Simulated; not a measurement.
# BiInNi4, a composed functional: a self-consistent calculation at fixed positions

Program: an electronic-structure code (development build), plane waves with its own PAW datasets. The cell is a known structure type with other elements put in, at an estimated volume. It was generated, and needn't be a real material.

## Input

Lengths are in Å, energies in eV and positions fractional. Keys for the starting density, mixing and convergence are left out.

```yaml
crystal:
  lattice:
    - [0.0, 3.553371, 3.553371]
    - [3.553371, 0.0, 3.553371]
    - [3.553371, 3.553371, 0.0]
  atoms:
    - { symbol: Bi, position: [0.75, 0.75, 0.75] }
    - { symbol: In, position: [0.0, 0.0, 0.0] }
    - { symbol: Ni, position: [0.37437, 0.37437, 0.37437] }
    - { symbol: Ni, position: [0.87689, 0.37437, 0.37437] }
    - { symbol: Ni, position: [0.37437, 0.37437, 0.87689] }
    - { symbol: Ni, position: [0.37437, 0.87689, 0.37437] }
kpoints:
  mp_grid: { grid: [5, 5, 5], shift: [0.0, 0.0, 0.0] }
magnetization:
  spin_polarized: false
scf:
  occupations: { method: gaussian, width: 0.0227 }
  lower_state_search: "off"
hamiltonian:
  pseudopotentials: { kind: paw }
  xc: { exchange: r2scan, correlation: pbesol }
basis:
  ecutwfc: 500
```

## Result

- Free energy: -41444.5404 eV per cell, -6907.4234 eV per atom (its zero depends on the PAW datasets)
- Energy extrapolated to zero smearing: -41444.5399 eV per cell
- Valence electrons: 100
- k-points at the start of the run: 10
- Spin: not polarised

Electrons near each atom are the smooth valence density's integral over a sphere (radii in Å: Bi 1.40, In 1.40, Ni 1.38). The spheres may overlap, only waves up to 11 Å⁻¹ are summed, and the values aren't ionic charges.

| Atom | Electrons |
|---|---|
| Bi 1 | 12.74 |
| In 2 | 11.36 |
| Ni 3 | 17.71 |
| Ni 4 | 17.71 |
| Ni 5 | 17.71 |
| Ni 6 | 17.71 |

Long-wave Fourier components of the smooth valence density, as its integral over the cell times exp(-iG·r), in electrons:

| h k l | d, Å | Re | Im |
|---|---|---|---|
| 0 0 1 | 4.103 | -12.1 | -11.7 |
| 0 1 0 | 4.103 | -12.1 | -11.7 |
| 1 0 0 | 4.103 | -12.1 | -11.7 |
| 1 1 1 | 4.103 | -12.1 | 11.7 |
| 0 1 1 | 3.553 | -1.10 | 0.00 |
| 1 0 1 | 3.553 | -1.10 | 0.00 |
| 1 1 0 | 3.553 | -1.10 | 0.00 |
| 0 1 -1 | 2.513 | 12.7 | 0.00 |
| 1 0 -1 | 2.513 | 12.7 | 0.00 |
| 1 1 2 | 2.513 | 12.7 | 0.00 |
| 1 2 1 | 2.513 | 12.7 | 0.00 |
| 1 -1 0 | 2.513 | 12.7 | 0.00 |
| 2 1 1 | 2.513 | 12.7 | 0.00 |
| 0 1 2 | 2.143 | 21.0 | -20.6 |

This state isn't known to be the ground state.
